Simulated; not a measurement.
# HfOs, r2SCAN0: a self-consistent calculation at fixed positions

Program: an electronic-structure code (development build), plane waves with its own PAW datasets. The cell is a known structure type with other elements put in, at an estimated volume. It was generated, and needn't be a real material.

## Input

Lengths are in Å, energies in eV and positions fractional. Keys for the starting density, mixing and convergence are left out.

```yaml
crystal:
  lattice:
    - [0.0, 2.437898, 2.437898]
    - [2.437898, 0.0, 2.437898]
    - [2.437898, 2.437898, 0.0]
  atoms:
    - { symbol: Hf, position: [0.0, 0.0, 0.0] }
    - { symbol: Os, position: [0.5, 0.5, 0.5] }
kpoints:
  mp_grid: { grid: [4, 4, 4], shift: [0, 0, 0] }
magnetization:
  spin_polarized: false
scf:
  occupations: { method: fermi_dirac }
hamiltonian:
  pseudopotentials: { kind: paw }
  xc: r2scan0
basis:
  ecutwfc: 500
```

## Result

The hybrid ran on the mesh above. Its free energy and density were then corrected to a 6×6×6 mesh, by adding the change that an r2SCAN run showed between the two meshes.

- Free energy: -27119.4611 eV per cell, -13559.7305 eV per atom (its zero depends on the PAW datasets)
- Valence electrons: 42
- k-points at the start of the run: 8
- Spin: not polarised

Electrons near each atom are the smooth valence density's integral over a sphere (radii in Å: Hf 1.40, Os 1.40). The spheres may overlap, only waves up to 11 Å⁻¹ are summed, and the values aren't ionic charges.

| Atom | Electrons |
|---|---|
| Hf 1 | 25.11 |
| Os 2 | 15.92 |

Long-wave Fourier components of the smooth valence density, as its integral over the cell times exp(-iG·r), in electrons:

| h k l | d, Å | Re | Im |
|---|---|---|---|
| 0 0 1 | 2.815 | 8.08 | 0.00 |
| 0 1 0 | 2.815 | 8.08 | 0.00 |
| 1 0 0 | 2.815 | 8.08 | 0.00 |
| 1 1 1 | 2.815 | 8.08 | 0.00 |
| 0 1 1 | 2.438 | 22.1 | 0.00 |
| 1 0 1 | 2.438 | 22.1 | 0.00 |
| 1 1 0 | 2.438 | 22.1 | 0.00 |
| 0 1 -1 | 1.724 | 13.6 | 0.00 |
| 1 0 -1 | 1.724 | 13.6 | 0.00 |
| 1 1 2 | 1.724 | 13.6 | 0.00 |
| 1 2 1 | 1.724 | 13.6 | 0.00 |
| 1 -1 0 | 1.724 | 13.6 | 0.00 |
| 2 1 1 | 1.724 | 13.6 | 0.00 |
| 0 1 2 | 1.470 | 5.15 | 0.00 |

This state isn't known to be the ground state.
